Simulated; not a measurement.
# TlSm, a composed functional: a self-consistent calculation at fixed positions

Program: an electronic-structure code (development build), plane waves with its own PAW datasets. The cell matches entry 1527289 of the Crystallography Open Database, at 0.974 times its volume per atom.

## Input

Lengths are in Å, energies in eV and positions fractional. Keys for the starting density, mixing and convergence are left out.

```yaml
crystal:
  lattice:
    - [3.7962922, 0.0, 0.0]
    - [0.0, 3.7962922, 0.0]
    - [0.0, 0.0, 3.7962922]
  atoms:
    - { symbol: Tl, position: [0.5, 0.5, 0.5] }
    - { symbol: Sm, position: [0.0, 0.0, 0.0], spin: 5.0 }
kpoints:
  mp_grid: { grid: [3, 3, 3], shift: [0, 0, 0] }
magnetization:
  spin_polarized: true
scf:
  occupations: { method: fermi_dirac }
hamiltonian:
  pseudopotentials: { kind: paw }
  xc:
    exchange: pbe
    correlation: pbe
    exx: { coeff: 0.395, omega: 0.117 }
basis:
  ecutwfc: 420
```

## Result

The hybrid ran on the mesh above. Its free energy and density were then corrected to a 5×5×5 mesh, by adding the change that a PBE run showed between the two meshes.

- Free energy: -19698.5755 eV per cell, -9849.2877 eV per atom (its zero depends on the PAW datasets)
- Valence electrons: 29
- Spin: collinear
- Total spin moment of the cell: about 5.8 μB

Electrons near each atom are the smooth valence density's integral over a sphere (radii in Å: Tl 1.40, Sm 1.40). The spheres may overlap, only waves up to 11 Å⁻¹ are summed, and the values aren't ionic charges. The spin moments are the program's own, from other spheres that don't overlap.

| Atom | Electrons | Spin moment, μB |
|---|---|---|
| Tl 1 | 11.44 | 0.06 |
| Sm 2 | 13.53 | 5.28 |

Long-wave Fourier components of the smooth valence density, as its integral over the cell times exp(-iG·r), in electrons:

| h k l | d, Å | Re | Im |
|---|---|---|---|
| 0 0 1 | 3.796 | 1.75 | 0.00 |
| 0 1 0 | 3.796 | 1.75 | 0.00 |
| 1 0 0 | 3.796 | 1.75 | 0.00 |
| 0 1 1 | 2.684 | 13.6 | 0.00 |
| 0 1 -1 | 2.684 | 13.6 | 0.00 |
| 1 0 1 | 2.684 | 13.6 | 0.00 |
| 1 0 -1 | 2.684 | 13.6 | 0.00 |
| 1 1 0 | 2.684 | 13.6 | 0.00 |
| 1 -1 0 | 2.684 | 13.6 | 0.00 |
| 1 1 1 | 2.192 | 1.50 | 0.00 |
| 1 1 -1 | 2.192 | 1.50 | 0.00 |
| 1 -1 1 | 2.192 | 1.45 | 0.00 |
| 1 -1 -1 | 2.192 | 1.50 | 0.00 |
| 0 0 2 | 1.898 | 8.08 | 0.00 |

This state isn't known to be the ground state. An open f shell has many self-consistent states, and a run often ends in a higher one.
